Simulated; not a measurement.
# Sn4Co4Dy4, a composed functional: a self-consistent calculation at fixed positions

Program: an electronic-structure code (development build), plane waves with its own PAW datasets. The cell is a known structure type with other elements put in, at an estimated volume. It was generated, and needn't be a real material.

## Input

Lengths are in Å, energies in eV and positions fractional. Keys for the starting density, mixing and convergence are left out.

```yaml
crystal:
  lattice:
    - [7.088839, 0.0, 0.0]
    - [0.0, 4.487669, 0.0]
    - [0.0, 0.0, 7.432202]
  atoms:
    - { symbol: Sn, position: [0.756, 0.25, 0.623] }
    - { symbol: Sn, position: [0.744, 0.75, 0.123] }
    - { symbol: Sn, position: [0.256, 0.25, 0.877] }
    - { symbol: Sn, position: [0.244, 0.75, 0.377] }
    - { symbol: Co, position: [0.142, 0.25, 0.561] }
    - { symbol: Co, position: [0.358, 0.75, 0.061] }
    - { symbol: Co, position: [0.642, 0.25, 0.939] }
    - { symbol: Co, position: [0.858, 0.75, 0.439] }
    - { symbol: Dy, position: [0.021, 0.25, 0.18] }
    - { symbol: Dy, position: [0.479, 0.75, 0.68] }
    - { symbol: Dy, position: [0.521, 0.25, 0.32] }
    - { symbol: Dy, position: [0.979, 0.75, 0.82] }
kpoints:
  mp_grid: { grid: [3, 4, 3], shift: [0.0, 0.0, 0.0] }
magnetization:
  spin_polarized: false
scf:
  occupations: { method: fermi_dirac }
  lower_state_search: standard
hamiltonian:
  pseudopotentials: { kind: paw }
  xc: { exchange: r2scan, correlation: pbe }
basis:
  ecutwfc: 500
```

## Result

- Free energy: -87125.7296 eV per cell, -7260.4775 eV per atom (its zero depends on the PAW datasets)
- Energy extrapolated to zero smearing: -87125.1140 eV per cell
- Valence electrons: 204
- k-points at the start of the run: 12
- Spin: not polarised

Electrons near each atom are the smooth valence density's integral over a sphere (radii in Å: Sn 1.40, Co 1.39, Dy 1.40). The spheres may overlap, only waves up to 11 Å⁻¹ are summed, and the values aren't ionic charges.

| Atom | Electrons |
|---|---|
| Sn 1 | 12.59 |
| Sn 2 | 12.59 |
| Sn 3 | 12.59 |
| Sn 4 | 12.59 |
| Co 5 | 16.57 |
| Co 6 | 16.57 |
| Co 7 | 16.57 |
| Co 8 | 16.57 |
| Dy 9 | 17.94 |
| Dy 10 | 17.94 |
| Dy 11 | 17.94 |
| Dy 12 | 17.94 |

Long-wave Fourier components of the smooth valence density, as its integral over the cell times exp(-iG·r), in electrons:

| h k l | d, Å | Re | Im |
|---|---|---|---|
| 1 0 1 | 5.130 | -8.71 | 0.00 |
| 1 0 -1 | 5.130 | -8.71 | 0.00 |
| 0 1 1 | 3.842 | -4.41 | 0.00 |
| 0 1 -1 | 3.842 | 4.41 | 0.00 |
| 0 0 2 | 3.716 | 4.41 | 0.00 |
| 2 0 0 | 3.544 | 5.16 | 0.00 |
| 1 1 1 | 3.378 | 9.87 | 0.00 |
| 1 1 -1 | 3.378 | 9.87 | 0.00 |
| 1 -1 1 | 3.378 | -9.87 | 0.00 |
| 1 -1 -1 | 3.378 | -9.87 | 0.00 |
| 1 0 2 | 3.291 | 1.23 | 0.00 |
| 1 0 -2 | 3.291 | -1.23 | 0.00 |
| 2 0 1 | 3.199 | 4.87 | 0.00 |
| 2 0 -1 | 3.199 | -4.87 | 0.00 |

This state isn't known to be the ground state.
